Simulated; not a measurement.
# Cr4Cl6, r2SCAN: a self-consistent calculation at fixed positions

Program: an electronic-structure code (development build), plane waves with its own PAW datasets. The cell is a known structure type with other elements put in, at an estimated volume. It was generated, and needn't be a real material.

## Input

Lengths are in Å, energies in eV and positions fractional. Keys for the starting density, mixing and convergence are left out.

```yaml
crystal:
  lattice:
    - [2.99014575, 5.17907777, 0.0]
    - [-2.99014575, 5.17907777, 0.0]
    - [0.0, -3.45271851, 5.44692049]
  atoms:
    - { symbol: Cr, position: [0.35228, 0.35228, 0.05684] }
    - { symbol: Cr, position: [0.14772, 0.14772, 0.44316] }
    - { symbol: Cr, position: [0.64772, 0.64772, 0.94316] }
    - { symbol: Cr, position: [0.85228, 0.85228, 0.55684] }
    - { symbol: Cl, position: [0.5564, 0.9436, 0.75] }
    - { symbol: Cl, position: [0.25, 0.5564, 0.75] }
    - { symbol: Cl, position: [0.9436, 0.25, 0.75] }
    - { symbol: Cl, position: [0.4436, 0.0564, 0.25] }
    - { symbol: Cl, position: [0.75, 0.4436, 0.25] }
    - { symbol: Cl, position: [0.0564, 0.75, 0.25] }
kpoints:
  mp_grid: { grid: [4, 4, 4], shift: [0.0, 0.0, 0.0] }
magnetization:
  spin_polarized: false
scf:
  occupations: { method: fermi_dirac, width: 0.0803 }
  lower_state_search: "off"
hamiltonian:
  pseudopotentials: { kind: paw }
  xc: r2scan
basis:
  ecutwfc: 500
```

## Result

- Free energy: -20033.0999 eV per cell, -2003.3100 eV per atom (its zero depends on the PAW datasets)
- Energy extrapolated to zero smearing: -20032.8564 eV per cell
- Valence electrons: 98
- k-points at the start of the run: 13
- Spin: not polarised

Electrons near each atom are the smooth valence density's integral over a sphere (radii in Å: Cr 1.40, Cl 1.28). The spheres may overlap, only waves up to 11 Å⁻¹ are summed, and the values aren't ionic charges.

| Atom | Electrons |
|---|---|
| Cr 1 | 13.44 |
| Cr 2 | 13.44 |
| Cr 3 | 13.44 |
| Cr 4 | 13.44 |
| Cl 5 | 6.42 |
| Cl 6 | 6.42 |
| Cl 7 | 6.42 |
| Cl 8 | 6.42 |
| Cl 9 | 6.42 |
| Cl 10 | 6.42 |

Long-wave Fourier components of the smooth valence density, as its integral over the cell times exp(-iG·r), in electrons:

| h k l | d, Å | Re | Im |
|---|---|---|---|
| 1 0 -1 | 4.374 | -15.8 | 0.00 |
| 1 1 0 | 4.374 | -15.8 | 0.00 |
| 0 1 -1 | 4.374 | -15.8 | 0.00 |
| 0 1 1 | 3.208 | -30.7 | 0.00 |
| 1 0 1 | 3.208 | -30.7 | 0.00 |
| 1 1 -2 | 3.208 | -30.7 | 0.00 |
| 2 1 -1 | 2.990 | 27.5 | 0.00 |
| 1 2 -1 | 2.990 | 27.5 | 0.00 |
| 1 -1 0 | 2.990 | 27.5 | 0.00 |
| 0 0 2 | 2.724 | 8.67 | 0.00 |
| 2 1 0 | 2.621 | 14.1 | 0.00 |
| 2 1 -2 | 2.621 | -14.1 | 0.00 |
| 1 2 0 | 2.621 | -14.1 | 0.00 |
| 1 2 -2 | 2.621 | 14.1 | 0.00 |

This state isn't known to be the ground state.
